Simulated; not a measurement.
# Ru13Ti13, r2SCAN: a self-consistent calculation at fixed positions

Program: an electronic-structure code (development build), plane waves with its own PAW datasets. The cell is a slab in vacuum. It was generated, and needn't be a real material.

## Input

Lengths are in Å, energies in eV and positions fractional. Keys for the starting density, mixing and convergence are left out.

```yaml
crystal:
  lattice:
    - [2.993712, 0.0, 0.0]
    - [-0.000777, 2.996311, 0.0]
    - [0.0, 0.0, 54.35258238]
  atoms:
    - { symbol: Ru, position: [0.980188, 0.975241, 0.15638631] }
    - { symbol: Ru, position: [0.022699, 0.980996, 0.20945691] }
    - { symbol: Ru, position: [0.001416, 0.985512, 0.26236564] }
    - { symbol: Ru, position: [0.028621, 0.033557, 0.32092721] }
    - { symbol: Ru, position: [0.996408, 0.007259, 0.37506416] }
    - { symbol: Ru, position: [0.016587, 0.946487, 0.43128847] }
    - { symbol: Ru, position: [0.961404, 0.003312, 0.48461431] }
    - { symbol: Ru, position: [0.032272, 0.967688, 0.540112] }
    - { symbol: Ru, position: [0.001754, 0.02906, 0.59423472] }
    - { symbol: Ru, position: [0.981198, 0.996225, 0.65121144] }
    - { symbol: Ru, position: [0.008313, 0.030885, 0.7066113] }
    - { symbol: Ru, position: [0.037854, 0.02099, 0.76119827] }
    - { symbol: Ru, position: [0.014759, 0.981456, 0.81554156] }
    - { symbol: Ti, position: [0.516376, 0.494629, 0.17907597] }
    - { symbol: Ti, position: [0.493984, 0.507185, 0.23926865] }
    - { symbol: Ti, position: [0.462612, 0.500468, 0.2936066] }
    - { symbol: Ti, position: [0.5159, 0.49507, 0.34576915] }
    - { symbol: Ti, position: [0.508006, 0.508236, 0.40323235] }
    - { symbol: Ti, position: [0.477438, 0.485461, 0.45819463] }
    - { symbol: Ti, position: [0.486958, 0.495504, 0.51461994] }
    - { symbol: Ti, position: [0.533952, 0.473698, 0.57012119] }
    - { symbol: Ti, position: [0.526529, 0.513656, 0.62255944] }
    - { symbol: Ti, position: [0.48725, 0.528786, 0.67829726] }
    - { symbol: Ti, position: [0.483021, 0.516418, 0.73390434] }
    - { symbol: Ti, position: [0.531539, 0.485473, 0.7869109] }
    - { symbol: Ti, position: [0.511505, 0.454044, 0.84361369] }
kpoints:
  mp_grid: { grid: [6, 6, 1], shift: [0.5, 0.5, 0.0] }
magnetization:
  spin_polarized: false
scf:
  occupations: { method: gaussian, width: 0.2299 }
  lower_state_search: "off"
hamiltonian:
  pseudopotentials: { kind: paw }
  xc: r2scan
efield:
  axis: 3
  dipole_correction: true
basis:
  ecutwfc: 500
```

## Result

- Free energy: -109151.0645 eV per cell, -4198.1179 eV per atom (its zero depends on the PAW datasets)
- Energy extrapolated to zero smearing: -109150.9466 eV per cell
- Valence electrons: 364
- k-points at the start of the run: 18
- Spin: not polarised

Electrons near each atom are the smooth valence density's integral over a sphere (radii in Å: Ru 1.40, Ti 1.40). The spheres may overlap, only waves up to 11 Å⁻¹ are summed, and the values aren't ionic charges.

| Atom | Electrons |
|---|---|
| Ru 1 | 15.36 |
| Ru 2 | 15.38 |
| Ru 3 | 15.62 |
| Ru 4 | 15.68 |
| Ru 5 | 15.45 |
| Ru 6 | 15.58 |
| Ru 7 | 15.51 |
| Ru 8 | 15.56 |
| Ru 9 | 15.68 |
| Ru 10 | 15.51 |
| Ru 11 | 15.52 |
| Ru 12 | 15.65 |
| Ru 13 | 15.45 |
| Ti 14 | 11.58 |
| Ti 15 | 11.59 |
| Ti 16 | 11.35 |
| Ti 17 | 11.53 |
| Ti 18 | 11.39 |
| Ti 19 | 11.55 |
| Ti 20 | 11.45 |
| Ti 21 | 11.58 |
| Ti 22 | 11.38 |
| Ti 23 | 11.42 |
| Ti 24 | 11.50 |
| Ti 25 | 11.50 |
| Ti 26 | 10.92 |

Long-wave Fourier components of the smooth valence density, as its integral over the cell times exp(-iG·r), in electrons:

| h k l | d, Å | Re | Im |
|---|---|---|---|
| 0 0 1 | 54.353 | -126 | -2.01 |
| 0 0 2 | 27.176 | -79.0 | -3.45 |
| 0 0 3 | 18.117 | -25.0 | -1.55 |
| 0 0 4 | 13.588 | 17.3 | 1.11 |
| 0 0 5 | 10.870 | 31.4 | 5.12 |
| 0 0 6 | 9.059 | 20.4 | 3.04 |
| 0 0 7 | 7.765 | 2.16 | -3.44 |
| 0 0 8 | 6.794 | -15.8 | -1.45 |
| 0 0 9 | 6.039 | -14.7 | -5.91 |
| 0 0 10 | 5.435 | -12.9 | 0.37 |
| 0 0 11 | 4.941 | 3.83 | 7.15 |
| 0 0 12 | 4.529 | 20.8 | 2.95 |
| 0 0 13 | 4.181 | 11.6 | -2.15 |
| 0 0 14 | 3.882 | -7.27 | -5.00 |

This state isn't known to be the ground state.
